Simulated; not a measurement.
# Cs2MnF6, r2SCAN: a self-consistent calculation at fixed positions

Program: an electronic-structure code (development build), plane waves with its own PAW datasets. The cell is a slab in vacuum. It was generated, and needn't be a real material.

## Input

Lengths are in Å, energies in eV and positions fractional. Keys for the starting density, mixing and convergence are left out.

```yaml
crystal:
  lattice:
    - [5.972605, 0.0, 0.0]
    - [2.98701, -5.165449, 0.0]
    - [0.0, 0.0, 19.50324536]
  atoms:
    - { symbol: Cs, position: [0.508648, 0.516105, 0.5641751] }
    - { symbol: Cs, position: [0.862908, 0.820023, 0.4358249] }
    - { symbol: Mn, position: [0.154135, 0.166141, 0.49531373], spin: 4.5 }
    - { symbol: F, position: [0.0103, 0.465386, 0.54533778] }
    - { symbol: F, position: [0.297872, 0.29179, 0.44606919] }
    - { symbol: F, position: [0.314013, 0.90274, 0.44442715] }
    - { symbol: F, position: [0.022852, 0.032265, 0.54541435] }
    - { symbol: F, position: [0.443849, 0.02506, 0.55004342] }
    - { symbol: F, position: [0.87749, 0.286386, 0.44518175] }
kpoints:
  mp_grid: { grid: [4, 4, 1], shift: [0.0, 0.5, 0.0] }
magnetization:
  spin_polarized: true
scf:
  occupations: { method: fermi_dirac }
hamiltonian:
  pseudopotentials: { kind: paw }
  xc: r2scan
efield:
  axis: 3
  dipole_correction: true
  amplitude: -0.18
basis:
  ecutwfc: 500
```

## Result

- Free energy: -20142.7323 eV per cell, -2238.0814 eV per atom (its zero depends on the PAW datasets)
- Energy extrapolated to zero smearing: -20142.7323 eV per cell
- Valence electrons: 75
- k-points at the start of the run: 8
- Spin: collinear
- Total spin moment of the cell: about 3.0 μB

Electrons near each atom are the smooth valence density's integral over a sphere (radii in Å: Cs 1.40, Mn 1.40, F 0.96). The spheres may overlap, only waves up to 11 Å⁻¹ are summed, and the values aren't ionic charges. The spin moments are the program's own, from other spheres that don't overlap.

| Atom | Electrons | Spin moment, μB |
|---|---|---|
| Cs 1 | 6.70 | 0.00 |
| Cs 2 | 6.72 | 0.00 |
| Mn 3 | 17.94 | 2.27 |
| F 4 | 6.76 | 0.03 |
| F 5 | 6.82 | 0.05 |
| F 6 | 6.82 | 0.05 |
| F 7 | 6.84 | 0.06 |
| F 8 | 6.75 | 0.01 |
| F 9 | 6.79 | 0.04 |

Long-wave Fourier components of the smooth valence density, as its integral over the cell times exp(-iG·r), in electrons:

| h k l | d, Å | Re | Im |
|---|---|---|---|
| 0 0 1 | 19.503 | -70.6 | -1.39 |
| 0 0 2 | 9.752 | 58.5 | 2.42 |
| 0 0 3 | 6.501 | -41.4 | -2.83 |
| 1 1 0 | 5.171 | -9.60 | -19.9 |
| 1 0 0 | 5.170 | 12.2 | -16.9 |
| 0 1 0 | 5.165 | 11.7 | -17.7 |
| 1 1 1 | 4.998 | 9.94 | 20.9 |
| 1 1 -1 | 4.998 | 9.02 | 18.0 |
| 1 0 1 | 4.998 | -12.2 | 14.4 |
| 1 0 -1 | 4.998 | -11.8 | 18.9 |
| 0 1 1 | 4.993 | -11.8 | 15.3 |
| 0 1 -1 | 4.993 | -11.0 | 19.6 |
| 0 0 4 | 4.876 | 22.9 | 2.51 |
| 1 1 2 | 4.568 | -9.61 | -20.4 |

This state isn't known to be the ground state.
